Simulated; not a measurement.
# InSnNa2K4, PBE with spin-orbit coupling: a self-consistent calculation at fixed positions

Program: an electronic-structure code (development build), plane waves with its own PAW datasets. The cell is a known structure type with other elements put in, at an estimated volume. It was generated, and needn't be a real material.

## Input

Lengths are in Å, energies in eV and positions fractional. Keys for the starting density, mixing and convergence are left out.

```yaml
crystal:
  lattice:
    - [5.23364, 5.312015, 0.0]
    - [5.23364, -5.312015, 0.0]
    - [5.241646, 0.0, -5.27285]
  atoms:
    - { symbol: In, position: [0.0054, 0.9946, 0.5] }
    - { symbol: Sn, position: [0.25505, 0.74495, 0.0] }
    - { symbol: Na, position: [0.7966, 0.2034, 0.0] }
    - { symbol: Na, position: [0.5373, 0.4627, 0.5] }
    - { symbol: K, position: [0.6156, 0.8502, 0.9741] }
    - { symbol: K, position: [0.1498, 0.3844, 0.0259] }
    - { symbol: K, position: [0.3335, 0.0803, 0.5618] }
    - { symbol: K, position: [0.9197, 0.6665, 0.4382] }
kpoints:
  mp_grid: { grid: [3, 3, 4], shift: [0.0, 0.0, 0.0] }
magnetization:
  noncollinear: true
  spin_orbit: true
scf:
  occupations: { method: fermi_dirac }
hamiltonian:
  pseudopotentials: { kind: paw_fr }
  xc: pbe
basis:
  ecutwfc: 420
```

## Result

- Free energy: -20742.6670 eV per cell, -2592.8334 eV per atom (its zero depends on the PAW datasets)
- Energy extrapolated to zero smearing: -20742.5745 eV per cell
- Valence electrons: 81
- k-points at the start of the run: 14
- Spin: spinor wavefunctions, with every site's spin moment under 0.01 μB

Electrons near each atom are the smooth valence density's integral over a sphere (radii in Å: In 1.40, Sn 1.40, Na 1.40, K 1.40). The spheres may overlap, only waves up to 11 Å⁻¹ are summed, and the values aren't ionic charges.

| Atom | Electrons |
|---|---|
| In 1 | 11.49 |
| Sn 2 | 12.41 |
| Na 3 | 8.24 |
| Na 4 | 8.24 |
| K 5 | 7.99 |
| K 6 | 7.99 |
| K 7 | 8.00 |
| K 8 | 8.00 |

Long-wave Fourier components of the smooth valence density, as its integral over the cell times exp(-iG·r), in electrons:

| h k l | d, Å | Re | Im |
|---|---|---|---|
| 0 1 1 | 6.091 | -3.16 | 9.90 |
| 1 0 1 | 6.091 | -3.16 | -9.90 |
| 0 1 0 | 6.085 | 6.94 | 6.91 |
| 1 0 0 | 6.085 | 6.94 | -6.91 |
| 1 -1 0 | 5.312 | 0.56 | 0.76 |
| 0 0 1 | 5.273 | 1.82 | 0.00 |
| 1 1 1 | 5.234 | 1.79 | 0.00 |
| 1 -1 1 | 3.742 | -29.4 | 30.8 |
| 1 -1 -1 | 3.742 | -29.4 | 30.8 |
| 0 2 1 | 3.728 | -32.0 | 14.0 |
| 2 0 1 | 3.728 | -32.0 | -14.0 |
| 1 1 2 | 3.717 | 11.1 | 0.00 |
| 1 1 0 | 3.712 | 11.1 | 0.00 |
| 1 -2 -1 | 3.197 | -6.32 | -2.49 |

This state isn't known to be the ground state.
